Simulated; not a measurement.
# Mg2Si2Dy, RPBE: a self-consistent calculation at fixed positions

Program: an electronic-structure code (development build), plane waves with its own PAW datasets. The cell is a known structure type with other elements put in, at an estimated volume. It was generated, and needn't be a real material.

## Input

Lengths are in Å, energies in eV and positions fractional. Keys for the starting density, mixing and convergence are left out.

```yaml
crystal:
  lattice:
    - [4.24819, 0.0, 0.0]
    - [0.0, 4.24819, 0.0]
    - [0.0, 0.0, 5.762545]
  atoms:
    - { symbol: Mg, position: [0.0, 0.5, 0.5] }
    - { symbol: Mg, position: [0.5, 0.0, 0.5] }
    - { symbol: Si, position: [0.5, 0.5, 0.24] }
    - { symbol: Si, position: [0.5, 0.5, 0.76] }
    - { symbol: Dy, position: [0.0, 0.0, 0.0] }
kpoints:
  mp_grid: { grid: [4, 4, 3], shift: [0.5, 0.5, 0.0] }
magnetization:
  spin_polarized: false
scf:
  occupations: { method: cold, width: 0.0721 }
  lower_state_search: "off"
hamiltonian:
  pseudopotentials: { kind: paw }
  xc: rpbe
basis:
  ecutwfc: 420
```

## Result

- Free energy: -15744.8933 eV per cell, -3148.9787 eV per atom (its zero depends on the PAW datasets)
- Energy extrapolated to zero smearing: -15744.8835 eV per cell
- Valence electrons: 48
- k-points at the start of the run: 6
- Spin: not polarised

Electrons near each atom are the smooth valence density's integral over a sphere (radii in Å: Mg 1.40, Si 1.40, Dy 1.40). The spheres may overlap, only waves up to 11 Å⁻¹ are summed, and the values aren't ionic charges.

| Atom | Electrons |
|---|---|
| Mg 1 | 9.22 |
| Mg 2 | 9.22 |
| Si 3 | 3.30 |
| Si 4 | 3.30 |
| Dy 5 | 17.80 |

Long-wave Fourier components of the smooth valence density, as its integral over the cell times exp(-iG·r), in electrons:

| h k l | d, Å | Re | Im |
|---|---|---|---|
| 0 0 1 | 5.763 | -0.15 | 0.00 |
| 0 1 0 | 4.248 | 11.0 | 0.00 |
| 1 0 0 | 4.248 | 11.0 | 0.00 |
| 0 1 1 | 3.419 | 13.6 | 0.00 |
| 0 1 -1 | 3.419 | 13.6 | 0.00 |
| 1 0 1 | 3.419 | 13.6 | 0.00 |
| 1 0 -1 | 3.419 | 13.6 | 0.00 |
| 1 1 0 | 3.004 | 0.55 | 0.00 |
| 1 -1 0 | 3.004 | 0.55 | 0.00 |
| 0 0 2 | 2.881 | 24.2 | 0.00 |
| 1 1 1 | 2.664 | 25.0 | 0.00 |
| 1 1 -1 | 2.664 | 25.0 | 0.00 |
| 1 -1 1 | 2.664 | 25.0 | 0.00 |
| 1 -1 -1 | 2.664 | 25.0 | 0.00 |

A later search on this cell and these settings reached a state 16 meV per atom lower, so the state above isn't the ground state.
